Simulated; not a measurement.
# Ga14Rb2, LDA: a self-consistent calculation at fixed positions

Program: an electronic-structure code (development build), plane waves with its own PAW datasets. The cell is strained, with displaced atoms. It was generated, and needn't be a real material.

## Input

Lengths are in Å, energies in eV and positions fractional. Keys for the starting density, mixing and convergence are left out.

```yaml
crystal:
  lattice:
    - [5.798446, 3.342225, 0.026672]
    - [5.782611, -3.314809, -0.002912]
    - [-1.950283, -3.375731, -9.633641]
  atoms:
    - { symbol: Ga, position: [0.742964, 0.172298, 0.548824] }
    - { symbol: Ga, position: [0.267692, 0.822836, 0.418604] }
    - { symbol: Ga, position: [0.581133, 0.466349, 0.157563] }
    - { symbol: Ga, position: [0.398607, 0.565825, 0.876464] }
    - { symbol: Ga, position: [0.448916, 0.239174, 0.262506] }
    - { symbol: Ga, position: [0.537563, 0.761024, 0.740104] }
    - { symbol: Ga, position: [0.489047, 0.265064, 0.745413] }
    - { symbol: Ga, position: [0.071928, 0.250554, 0.270825] }
    - { symbol: Ga, position: [0.437247, 0.796086, 0.256123] }
    - { symbol: Ga, position: [0.986133, 0.742527, 0.735046] }
    - { symbol: Rb, position: [0.016422, 0.21831, 0.912947] }
    - { symbol: Rb, position: [0.874474, 0.812681, 0.094471] }
    - { symbol: Ga, position: [0.83513, 0.830642, 0.438885] }
    - { symbol: Ga, position: [0.777201, 0.570516, 0.569738] }
    - { symbol: Ga, position: [0.130634, 0.17912, 0.556232] }
    - { symbol: Ga, position: [0.24264, 0.441023, 0.441075] }
kpoints:
  mp_grid: { grid: [4, 3, 2], shift: [0.0, 0.0, 0.5] }
magnetization:
  spin_polarized: false
scf:
  occupations: { method: methfessel_paxton, width: 0.0283 }
  lower_state_search: "off"
hamiltonian:
  pseudopotentials: { kind: paw }
  xc: lda
basis:
  ecutwfc: 420
```

## Result

- Free energy: -58239.0173 eV per cell, -3639.9386 eV per atom (its zero depends on the PAW datasets)
- Energy extrapolated to zero smearing: -58239.0169 eV per cell
- Valence electrons: 200
- k-points at the start of the run: 12
- Spin: not polarised

Electrons near each atom are the smooth valence density's integral over a sphere (radii in Å: Ga 1.40, Rb 1.40). The spheres may overlap, only waves up to 11 Å⁻¹ are summed, and the values aren't ionic charges.

| Atom | Electrons |
|---|---|
| Ga 1 | 12.07 |
| Ga 2 | 12.15 |
| Ga 3 | 12.12 |
| Ga 4 | 12.21 |
| Ga 5 | 12.08 |
| Ga 6 | 11.89 |
| Ga 7 | 11.90 |
| Ga 8 | 12.11 |
| Ga 9 | 12.16 |
| Ga 10 | 12.04 |
| Rb 11 | 7.48 |
| Rb 12 | 7.46 |
| Ga 13 | 12.13 |
| Ga 14 | 12.17 |
| Ga 15 | 12.07 |
| Ga 16 | 12.16 |

Long-wave Fourier components of the smooth valence density, as the integral over the cell of the density times exp(-iG·r), in electrons:

| h k l | d, Å | Re | Im |
|---|---|---|---|
| 0 0 1 | 9.615 | -44.8 | -3.84 |
| 1 0 -1 | 5.681 | -1.17 | -3.70 |
| 1 1 0 | 5.674 | 5.71 | -0.57 |
| 0 1 0 | 5.641 | -14.8 | 1.97 |
| 1 1 -1 | 5.380 | 25.5 | -2.78 |
| 0 1 1 | 5.360 | -20.1 | -2.76 |
| 1 0 0 | 5.350 | -15.7 | -5.80 |
| 0 0 2 | 4.807 | -18.2 | 4.57 |
| 1 0 -2 | 4.532 | 1.73 | 12.6 |
| 1 1 1 | 4.508 | 4.88 | 0.69 |
| 0 1 -1 | 4.487 | -0.63 | 7.35 |
| 1 1 -2 | 4.093 | 15.5 | -3.49 |
| 0 1 2 | 4.088 | -7.61 | -1.07 |
| 1 0 1 | 4.065 | -29.1 | 4.23 |

This state isn't known to be the ground state.
